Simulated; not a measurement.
# Li2PbSiS4, PBE: a self-consistent calculation at fixed positions

Program: an electronic-structure code (development build), plane waves with its own PAW datasets. The cell matches entry 2022291 of the Crystallography Open Database, at 1.016 times its volume per atom.

## Input

Lengths are in Å, energies in eV and positions fractional. Keys for the starting density, mixing and convergence are left out.

```yaml
crystal:
  lattice:
    - [-3.248104, 3.248104, 3.88724]
    - [3.248104, -3.248104, 3.88724]
    - [3.248104, 3.248104, -3.88724]
  atoms:
    - { symbol: Li, position: [0.75, 0.25, 0.5] }
    - { symbol: Li, position: [0.25, 0.75, 0.5] }
    - { symbol: Pb, position: [0.5, 0.5, 0.0] }
    - { symbol: Si, position: [0.0, 0.0, 0.0] }
    - { symbol: S, position: [0.34781, 0.34781, 0.38182] }
    - { symbol: S, position: [0.65219, 0.03401, 0.0] }
    - { symbol: S, position: [0.96599, 0.96599, 0.61818] }
    - { symbol: S, position: [0.03401, 0.65219, 0.0] }
kpoints:
  mp_grid: { grid: [4, 4, 4], shift: [0.0, 0.0, 0.0] }
magnetization:
  spin_polarized: false
scf:
  occupations: { method: fermi_dirac }
  lower_state_search: "off"
hamiltonian:
  pseudopotentials: { kind: paw }
  xc: pbe
basis:
  ecutwfc: 420
```

## Result

- Free energy: -16567.4753 eV per cell, -2070.9344 eV per atom (its zero depends on the PAW datasets)
- Energy extrapolated to zero smearing: -16567.4753 eV per cell
- Valence electrons: 48
- k-points at the start of the run: 13
- Spin: not polarised

Electrons near each atom are the smooth valence density's integral over a sphere (radii in Å: Li 1.40, Pb 1.40, Si 1.40, S 1.32). The spheres may overlap, only waves up to 11 Å⁻¹ are summed, and the values aren't ionic charges.

| Atom | Electrons |
|---|---|
| Li 1 | 2.80 |
| Li 2 | 2.80 |
| Pb 3 | 11.77 |
| Si 4 | 4.06 |
| S 5 | 5.43 |
| S 6 | 5.43 |
| S 7 | 5.43 |
| S 8 | 5.43 |

Long-wave Fourier components of the smooth valence density, as its integral over the cell times exp(-iG·r), in electrons:

| h k l | d, Å | Re | Im |
|---|---|---|---|
| 1 0 -1 | 4.985 | -4.63 | 0.00 |
| 0 1 0 | 4.985 | -4.63 | 0.00 |
| 0 1 -1 | 4.985 | -4.63 | 0.00 |
| 1 0 0 | 4.985 | -4.63 | 0.00 |
| 0 0 1 | 4.593 | 10.1 | 0.00 |
| 1 -1 0 | 4.593 | 10.1 | 0.00 |
| 1 1 -1 | 3.887 | 0.85 | 0.00 |
| 1 -1 -1 | 3.248 | 4.15 | 0.00 |
| 1 -1 1 | 3.248 | 4.15 | 0.00 |
| 0 2 -1 | 2.967 | 11.5 | -8.40 |
| 1 1 0 | 2.967 | 11.5 | 8.40 |
| 1 1 -2 | 2.967 | 11.5 | 8.40 |
| 2 0 -1 | 2.967 | 11.5 | -8.40 |
| 1 0 -2 | 2.721 | -7.32 | 4.74 |

This state isn't known to be the ground state.
